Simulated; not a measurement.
# Si4Er2C4, PBE: a self-consistent calculation at fixed positions

Program: an electronic-structure code (development build), plane waves with its own PAW datasets. The cell is a slab in vacuum. It was generated, and needn't be a real material.

## Input

Lengths are in Å, energies in eV and positions fractional. Keys for the starting density, mixing and convergence are left out.

```yaml
crystal:
  lattice:
    - [5.849202, 0.0, 0.0]
    - [0.000329, 5.845729, 0.0]
    - [0.0, 0.0, 12.464376]
  atoms:
    - { symbol: Si, position: [0.366911, 0.860493, 0.213561] }
    - { symbol: Si, position: [0.14192, 0.354054, 0.22868] }
    - { symbol: Si, position: [0.619011, 0.14119, 0.233565] }
    - { symbol: Si, position: [0.860637, 0.645589, 0.239141] }
    - { symbol: Er, position: [0.962965, 0.026237, 0.091475], spin: 3.0 }
    - { symbol: Er, position: [0.4824, 0.488269, 0.077344], spin: -3.0 }
    - { symbol: C, position: [0.171757, 0.678291, 0.245298] }
    - { symbol: C, position: [0.329563, 0.166603, 0.225702] }
    - { symbol: C, position: [0.82139, 0.334714, 0.240008] }
    - { symbol: C, position: [0.632479, 0.812599, 0.219599] }
kpoints:
  mp_grid: { grid: [3, 3, 1], shift: [0.0, 0.0, 0.0] }
magnetization:
  spin_polarized: true
scf:
  occupations: { method: fermi_dirac }
hamiltonian:
  pseudopotentials: { kind: paw }
  xc: pbe
basis:
  ecutwfc: 420
```

## Result

- Free energy: -27712.8030 eV per cell, -2771.2803 eV per atom (its zero depends on the PAW datasets)
- Energy extrapolated to zero smearing: -27712.6038 eV per cell
- Valence electrons: 76
- k-points at the start of the run: 5
- Spin: collinear
- Total spin moment of the cell: about 0.0 μB

Electrons near each atom are the smooth valence density's integral over a sphere (radii in Å: Si 1.40, Er 1.40, C 1.06). The spheres may overlap, only waves up to 11 Å⁻¹ are summed, and the values aren't ionic charges. The spin moments are the program's own, from other spheres that don't overlap.

| Atom | Electrons | Spin moment, μB |
|---|---|---|
| Si 1 | 5.64 | 0.00 |
| Si 2 | 4.94 | 0.00 |
| Si 3 | 5.07 | 0.00 |
| Si 4 | 4.73 | 0.00 |
| Er 5 | 20.00 | 2.28 |
| Er 6 | 19.95 | -2.29 |
| C 7 | 4.22 | 0.00 |
| C 8 | 4.52 | 0.00 |
| C 9 | 4.24 | 0.00 |
| C 10 | 4.44 | 0.00 |

Long-wave Fourier components of the smooth valence density, as its integral over the cell times exp(-iG·r), in electrons:

| h k l | d, Å | Re | Im |
|---|---|---|---|
| 0 0 1 | 12.464 | 40.3 | -51.6 |
| 0 0 2 | 6.232 | -6.28 | -40.2 |
| 1 0 0 | 5.849 | -1.67 | 1.59 |
| 0 1 0 | 5.846 | -0.27 | -4.26 |
| 1 0 1 | 5.295 | -1.20 | 1.48 |
| 1 0 -1 | 5.295 | -2.71 | 1.56 |
| 0 1 1 | 5.293 | -2.44 | -4.83 |
| 0 1 -1 | 5.293 | 1.65 | -2.50 |
| 1 0 2 | 4.265 | -0.30 | 1.23 |
| 1 0 -2 | 4.265 | -3.71 | 0.71 |
| 0 1 2 | 4.264 | -5.91 | -4.36 |
| 0 1 -2 | 4.264 | 1.01 | 0.32 |
| 0 0 3 | 4.155 | -8.10 | -15.5 |
| 1 1 0 | 4.135 | 27.7 | 3.01 |

This state isn't known to be the ground state. An open f shell has many self-consistent states, and a run often ends in a higher one.
